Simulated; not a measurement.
# Br4Cs2Sm2, r2SCAN: a self-consistent calculation at fixed positions

Program: an electronic-structure code (development build), plane waves with its own PAW datasets. The cell is a known structure type with other elements put in, then strained and with its atoms displaced. It was generated, and needn't be a real material.

## Input

Lengths are in Å, energies in eV and positions fractional. Keys for the starting density, mixing and convergence are left out.

```yaml
crystal:
  lattice:
    - [2.117482, 3.570252, 0.039151]
    - [-2.045191, 3.528515, 0.076839]
    - [-0.141821, 0.252002, 15.931173]
  atoms:
    - { symbol: Br, position: [0.32463, 0.348573, 0.427462] }
    - { symbol: Br, position: [0.669082, 0.655826, 0.921347] }
    - { symbol: Br, position: [0.341987, 0.332054, 0.075921] }
    - { symbol: Br, position: [0.678329, 0.679943, 0.572501] }
    - { symbol: Cs, position: [0.670498, 0.673473, 0.248711] }
    - { symbol: Cs, position: [0.331594, 0.334378, 0.747801] }
    - { symbol: Sm, position: [0.009658, 0.018884, 0.501734] }
    - { symbol: Sm, position: [0.972172, 0.010571, 0.000509] }
kpoints:
  mp_grid: { grid: [5, 5, 2], shift: [0.0, 0.5, 0.5] }
magnetization:
  spin_polarized: false
scf:
  occupations: { method: fermi_dirac }
  lower_state_search: standard
hamiltonian:
  pseudopotentials: { kind: paw }
  xc: r2scan
basis:
  ecutwfc: 500
```

## Result

- Free energy: -39057.9370 eV per cell, -4882.2421 eV per atom (its zero depends on the PAW datasets)
- Energy extrapolated to zero smearing: -39057.8215 eV per cell
- Valence electrons: 78
- k-points at the start of the run: 25
- Spin: not polarised

Electrons near each atom are the smooth valence density's integral over a sphere (radii in Å: Br 1.40, Cs 1.40, Sm 1.40). The spheres may overlap, only waves up to 11 Å⁻¹ are summed, and the values aren't ionic charges.

| Atom | Electrons |
|---|---|
| Br 1 | 6.41 |
| Br 2 | 6.38 |
| Br 3 | 6.40 |
| Br 4 | 6.43 |
| Cs 5 | 6.71 |
| Cs 6 | 6.71 |
| Sm 7 | 14.18 |
| Sm 8 | 14.13 |

Long-wave Fourier components of the smooth valence density, as its integral over the cell times exp(-iG·r), in electrons:

| h k l | d, Å | Re | Im |
|---|---|---|---|
| 0 0 1 | 15.923 | -0.23 | 0.22 |
| 0 0 2 | 7.961 | 28.4 | -0.62 |
| 0 0 3 | 5.308 | -0.82 | 0.33 |
| 0 0 4 | 3.981 | 26.0 | -0.31 |
| 1 0 0 | 3.622 | 9.15 | 1.37 |
| 0 1 0 | 3.558 | 8.69 | -1.60 |
| 1 1 0 | 3.547 | 8.40 | -0.18 |
| 1 0 1 | 3.533 | 0.34 | 2.67 |
| 1 0 -1 | 3.532 | -1.50 | 2.40 |
| 0 1 1 | 3.496 | 1.00 | 0.16 |
| 1 1 1 | 3.487 | 0.00 | 2.47 |
| 0 1 -1 | 3.449 | -1.06 | 0.12 |
| 1 1 -1 | 3.439 | 1.45 | 2.46 |
| 1 0 2 | 3.298 | 18.6 | 0.96 |

This state isn't known to be the ground state.
